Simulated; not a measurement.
# Ca2H2O8, a composed functional: a self-consistent calculation at fixed positions

Program: an electronic-structure code (development build), plane waves with its own PAW datasets. The cell is a known structure type with other elements put in, at an estimated volume. It was generated, and needn't be a real material.

## Input

Lengths are in Å, energies in eV and positions fractional. Keys for the starting density, mixing and convergence are left out.

```yaml
crystal:
  lattice:
    - [0.0, 5.051158, 0.0]
    - [5.051158, 0.0, 0.0]
    - [2.525579, 2.525579, -5.478262]
  atoms:
    - { symbol: Ca, position: [0.875, 0.625, 0.75] }
    - { symbol: Ca, position: [0.125, 0.375, 0.25] }
    - { symbol: H, position: [0.375, 0.125, 0.75] }
    - { symbol: H, position: [0.625, 0.875, 0.25] }
    - { symbol: O, position: [0.70207, 0.36227, 0.57906] }
    - { symbol: O, position: [0.86227, 0.71887, 0.07906] }
    - { symbol: O, position: [0.21887, 0.05867, 0.57906] }
    - { symbol: O, position: [0.55867, 0.20207, 0.07906] }
    - { symbol: O, position: [0.29793, 0.63773, 0.42094] }
    - { symbol: O, position: [0.13773, 0.28113, 0.92094] }
    - { symbol: O, position: [0.78113, 0.94133, 0.42094] }
    - { symbol: O, position: [0.44133, 0.79793, 0.92094] }
kpoints:
  mp_grid: { grid: [4, 4, 4], shift: [0.0, 0.0, 0.5] }
magnetization:
  spin_polarized: false
scf:
  occupations: { method: cold, width: 0.0382 }
  lower_state_search: "off"
hamiltonian:
  pseudopotentials: { kind: paw }
  xc: { exchange: r2scan, correlation: pbesol }
basis:
  ecutwfc: 500
```

## Result

- Free energy: -8214.5168 eV per cell, -684.5431 eV per atom (its zero depends on the PAW datasets)
- Energy extrapolated to zero smearing: -8214.5156 eV per cell
- Valence electrons: 70
- k-points at the start of the run: 12
- Spin: not polarised

Electrons near each atom are the smooth valence density's integral over a sphere (radii in Å: Ca 1.40, H 0.66, O 0.95). The spheres may overlap, only waves up to 11 Å⁻¹ are summed, and the values aren't ionic charges.

| Atom | Electrons |
|---|---|
| Ca 1 | 8.63 |
| Ca 2 | 8.63 |
| H 3 | 0.35 |
| H 4 | 0.35 |
| O 5 | 5.30 |
| O 6 | 5.30 |
| O 7 | 5.30 |
| O 8 | 5.30 |
| O 9 | 5.30 |
| O 10 | 5.30 |
| O 11 | 5.30 |
| O 12 | 5.30 |

Long-wave Fourier components of the smooth valence density, as its integral over the cell times exp(-iG·r), in electrons:

| h k l | d, Å | Re | Im |
|---|---|---|---|
| 0 1 0 | 4.587 | -5.44 | 0.00 |
| 0 1 1 | 4.587 | -5.44 | 0.00 |
| 1 0 0 | 4.587 | 5.44 | 0.00 |
| 1 0 1 | 4.587 | -5.44 | 0.00 |
| 1 1 0 | 2.992 | -12.7 | 0.00 |
| 1 1 2 | 2.992 | 12.7 | 0.00 |
| 1 -1 1 | 2.992 | 12.7 | 0.00 |
| 1 -1 -1 | 2.992 | -12.7 | 0.00 |
| 0 1 2 | 2.960 | 1.23 | 0.00 |
| 0 1 -1 | 2.960 | 1.23 | 0.00 |
| 1 0 2 | 2.960 | -1.23 | 0.00 |
| 1 0 -1 | 2.960 | 1.23 | 0.00 |
| 0 0 2 | 2.739 | 6.58 | 0.00 |
| 0 2 1 | 2.526 | -9.67 | 0.00 |

This state isn't known to be the ground state.
